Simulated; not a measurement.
# F2, r2SCAN: a self-consistent calculation at fixed positions

Program: an electronic-structure code (development build), plane waves with its own PAW datasets. The system is an isolated atom, molecule or cluster in a periodic box.

## Input

Lengths are in Å, energies in eV and positions fractional. Keys for the starting density, mixing and convergence are left out.

```yaml
crystal:
  lattice:
    - [9.422611, 0.0, 0.0]
    - [0.0, 9.936959, 0.0]
    - [0.0, 0.0, 12.64172]
  atoms:
    - { symbol: F, position: [0.380547, 0.228792, 0.864764] }
    - { symbol: F, position: [0.493868, 0.232142, 0.779961] }
kpoints:
  mp_grid: { grid: [1, 1, 1], shift: [0.0, 0.0, 0.0] }
magnetization:
  spin_polarized: false
scf:
  occupations: { method: fermi_dirac, width: 0.0406 }
  lower_state_search: "off"
hamiltonian:
  pseudopotentials: { kind: paw }
  xc: r2scan
basis:
  ecutwfc: 500
```

## Result

- Free energy: -1613.5010 eV per cell, -806.7505 eV per atom (its zero depends on the PAW datasets)
- Energy extrapolated to zero smearing: -1613.5010 eV per cell
- Valence electrons: 14
- k-points at the start of the run: 1
- Spin: not polarised

Electrons near each atom are the smooth valence density's integral over a sphere (radii in Å: F 0.96). The spheres may overlap, only waves up to 11 Å⁻¹ are summed, and the values aren't ionic charges.

| Atom | Electrons |
|---|---|
| F 1 | 6.48 |
| F 2 | 6.48 |

Long-wave Fourier components of the smooth valence density, as its integral over the cell times exp(-iG·r), in electrons:

| h k l | d, Å | Re | Im |
|---|---|---|---|
| 0 0 1 | 12.642 | 5.83 | 11.9 |
| 0 1 0 | 9.937 | 1.67 | -13.5 |
| 1 0 0 | 9.423 | -11.8 | -4.90 |
| 0 1 1 | 7.812 | 12.2 | -4.22 |
| 0 1 -1 | 7.812 | -10.8 | -7.03 |
| 1 0 1 | 7.555 | -0.80 | -13.2 |
| 1 0 -1 | 7.555 | -8.17 | 7.19 |
| 1 1 0 | 6.837 | -6.10 | 10.7 |
| 1 -1 0 | 6.837 | 3.34 | -12.0 |
| 0 0 2 | 6.321 | -6.94 | 8.91 |
| 1 1 1 | 6.014 | -12.9 | -0.81 |
| 1 1 -1 | 6.014 | 5.92 | 8.68 |
| 1 -1 1 | 6.014 | 12.7 | -2.35 |
| 1 -1 -1 | 6.014 | -7.97 | -7.09 |

This state isn't known to be the ground state.
